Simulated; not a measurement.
# SnCo2Ta, r2SCAN: a self-consistent calculation at fixed positions

Program: an electronic-structure code (development build), plane waves with its own PAW datasets. The cell is a known structure type with other elements put in, then strained and with its atoms displaced. It was generated, and needn't be a real material.

## Input

Lengths are in Å, energies in eV and positions fractional. Keys for the starting density, mixing and convergence are left out.

```yaml
crystal:
  lattice:
    - [-0.092036, 3.048108, 3.094737]
    - [3.143199, -0.171362, 3.174064]
    - [3.076145, 3.06038, -0.104308]
  atoms:
    - { symbol: Sn, position: [0.492695, 0.500673, 0.484028] }
    - { symbol: Co, position: [0.265854, 0.250752, 0.243488] }
    - { symbol: Co, position: [0.755546, 0.763979, 0.719508] }
    - { symbol: Ta, position: [0.014961, 0.987087, 0.047521] }
kpoints:
  mp_grid: { grid: [5, 5, 5], shift: [0.0, 0.0, 0.5] }
magnetization:
  spin_polarized: false
scf:
  occupations: { method: fermi_dirac }
  lower_state_search: "off"
hamiltonian:
  pseudopotentials: { kind: paw }
  xc: r2scan
basis:
  ecutwfc: 500
```

## Result

- Free energy: -26245.2530 eV per cell, -6561.3133 eV per atom (its zero depends on the PAW datasets)
- Energy extrapolated to zero smearing: -26245.1756 eV per cell
- Valence electrons: 61
- k-points at the start of the run: 63
- Spin: not polarised

Electrons near each atom are the smooth valence density's integral over a sphere (radii in Å: Sn 1.40, Co 1.39, Ta 1.40). The spheres may overlap, only waves up to 11 Å⁻¹ are summed, and the values aren't ionic charges.

| Atom | Electrons |
|---|---|
| Sn 1 | 12.43 |
| Co 2 | 16.82 |
| Co 3 | 16.79 |
| Ta 4 | 11.11 |

Long-wave Fourier components of the smooth valence density, as its integral over the cell times exp(-iG·r), in electrons:

| h k l | d, Å | Re | Im |
|---|---|---|---|
| 0 1 0 | 3.771 | -0.33 | 0.66 |
| 0 0 1 | 3.665 | -3.90 | -3.59 |
| 1 0 0 | 3.648 | -2.42 | -1.13 |
| 1 1 1 | 3.507 | -0.01 | -3.68 |
| 1 1 0 | 3.182 | -10.4 | 3.25 |
| 0 1 1 | 3.152 | -10.7 | -2.54 |
| 1 0 1 | 3.133 | -11.0 | -2.73 |
| 0 1 -1 | 2.301 | 31.3 | -2.47 |
| 1 -1 0 | 2.281 | 31.7 | -0.90 |
| 1 0 -1 | 2.251 | 30.9 | -3.33 |
| 1 2 1 | 2.228 | 30.9 | -1.04 |
| 2 1 1 | 2.170 | 29.7 | -1.80 |
| 1 1 2 | 2.168 | 28.9 | 1.55 |
| 1 2 0 | 1.950 | -2.75 | 0.19 |

This state isn't known to be the ground state.
